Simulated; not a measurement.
# Mg8Li8N8, a composed functional: a self-consistent calculation at fixed positions

Program: an electronic-structure code (development build), plane waves with its own PAW datasets. The cell is strained, with displaced atoms. It was generated, and needn't be a real material.

## Input

Lengths are in Å, energies in eV and positions fractional. Keys for the starting density, mixing and convergence are left out.

```yaml
crystal:
  lattice:
    - [7.121815, 3.433882, 0.055064]
    - [-0.153266, 7.180623, -0.08959]
    - [0.069947, -0.064049, 5.059494]
  atoms:
    - { symbol: Mg, position: [0.146117, 0.042125, 0.047308] }
    - { symbol: Mg, position: [0.131522, 0.543604, 0.012836] }
    - { symbol: Mg, position: [0.340268, 0.20412, 0.500593] }
    - { symbol: Mg, position: [0.357518, 0.712463, 0.529853] }
    - { symbol: Mg, position: [0.658391, 0.29898, 0.459458] }
    - { symbol: Mg, position: [0.637331, 0.819027, 0.482472] }
    - { symbol: Mg, position: [0.83764, 0.456357, 0.973291] }
    - { symbol: Mg, position: [0.824534, 0.956274, 0.979462] }
    - { symbol: Li, position: [0.092392, 0.087884, 0.496011] }
    - { symbol: Li, position: [0.083648, 0.586934, 0.542454] }
    - { symbol: Li, position: [0.399566, 0.182917, 0.033217] }
    - { symbol: Li, position: [0.399797, 0.686307, 0.041449] }
    - { symbol: Li, position: [0.597885, 0.30926, 0.95511] }
    - { symbol: Li, position: [0.596235, 0.817897, 0.963992] }
    - { symbol: Li, position: [0.908754, 0.410801, 0.462076] }
    - { symbol: Li, position: [0.893932, 0.938509, 0.50396] }
    - { symbol: "N", position: [0.372551, 0.429104, 0.251482] }
    - { symbol: "N", position: [0.393751, 0.921206, 0.254866] }
    - { symbol: "N", position: [0.125342, 0.31899, 0.775131] }
    - { symbol: "N", position: [0.112077, 0.834188, 0.741597] }
    - { symbol: "N", position: [0.883811, 0.185627, 0.231258] }
    - { symbol: "N", position: [0.876185, 0.69418, 0.231935] }
    - { symbol: "N", position: [0.600763, 0.064316, 0.718925] }
    - { symbol: "N", position: [0.609091, 0.567608, 0.711434] }
kpoints:
  mp_grid: { grid: [3, 3, 4], shift: [0.0, 0.5, 0.0] }
magnetization:
  spin_polarized: false
scf:
  occupations: { method: fermi_dirac }
  lower_state_search: "off"
hamiltonian:
  pseudopotentials: { kind: paw }
  xc: { exchange: r2scan, correlation: pbe }
basis:
  ecutwfc: 500
```

## Result

- Free energy: -20148.4985 eV per cell, -839.5208 eV per atom (its zero depends on the PAW datasets)
- Energy extrapolated to zero smearing: -20148.4985 eV per cell
- Valence electrons: 144
- k-points at the start of the run: 19
- Spin: not polarised

Electrons near each atom are the smooth valence density's integral over a sphere (radii in Å: Mg 1.40, Li 1.40, N 1.02). The spheres may overlap, only waves up to 11 Å⁻¹ are summed, and the values aren't ionic charges.

| Atom | Electrons |
|---|---|
| Mg 1 | 9.41 |
| Mg 2 | 9.51 |
| Mg 3 | 9.47 |
| Mg 4 | 9.52 |
| Mg 5 | 9.47 |
| Mg 6 | 9.62 |
| Mg 7 | 9.30 |
| Mg 8 | 9.32 |
| Li 9 | 3.34 |
| Li 10 | 3.21 |
| Li 11 | 3.44 |
| Li 12 | 3.35 |
| Li 13 | 3.24 |
| Li 14 | 3.40 |
| Li 15 | 3.24 |
| Li 16 | 3.34 |
| N 17 | 4.82 |
| N 18 | 4.92 |
| N 19 | 4.87 |
| N 20 | 4.83 |
| N 21 | 4.93 |
| N 22 | 4.85 |
| N 23 | 4.90 |
| N 24 | 4.87 |

Long-wave Fourier components of the smooth valence density, as the integral over the cell of the density times exp(-iG·r), in electrons:

| h k l | d, Å | Re | Im |
|---|---|---|---|
| 1 0 0 | 7.191 | -1.38 | 1.37 |
| 0 1 0 | 6.532 | 2.46 | -0.42 |
| 1 1 0 | 6.313 | -2.59 | -1.65 |
| 0 0 1 | 5.057 | -0.92 | -2.15 |
| 1 0 1 | 4.190 | 24.3 | 0.97 |
| 1 0 -1 | 4.085 | 25.7 | 1.30 |
| 1 -1 0 | 4.067 | -1.60 | 2.25 |
| 0 1 -1 | 4.067 | 0.82 | 1.40 |
| 1 1 -1 | 3.965 | -0.36 | 2.10 |
| 0 1 1 | 3.934 | -4.94 | -1.98 |
| 1 1 1 | 3.929 | -2.94 | 1.13 |
| 2 1 0 | 3.910 | -1.25 | 2.57 |
| 2 0 0 | 3.596 | -9.82 | -1.70 |
| 1 2 0 | 3.587 | 3.46 | 0.06 |

This state isn't known to be the ground state.
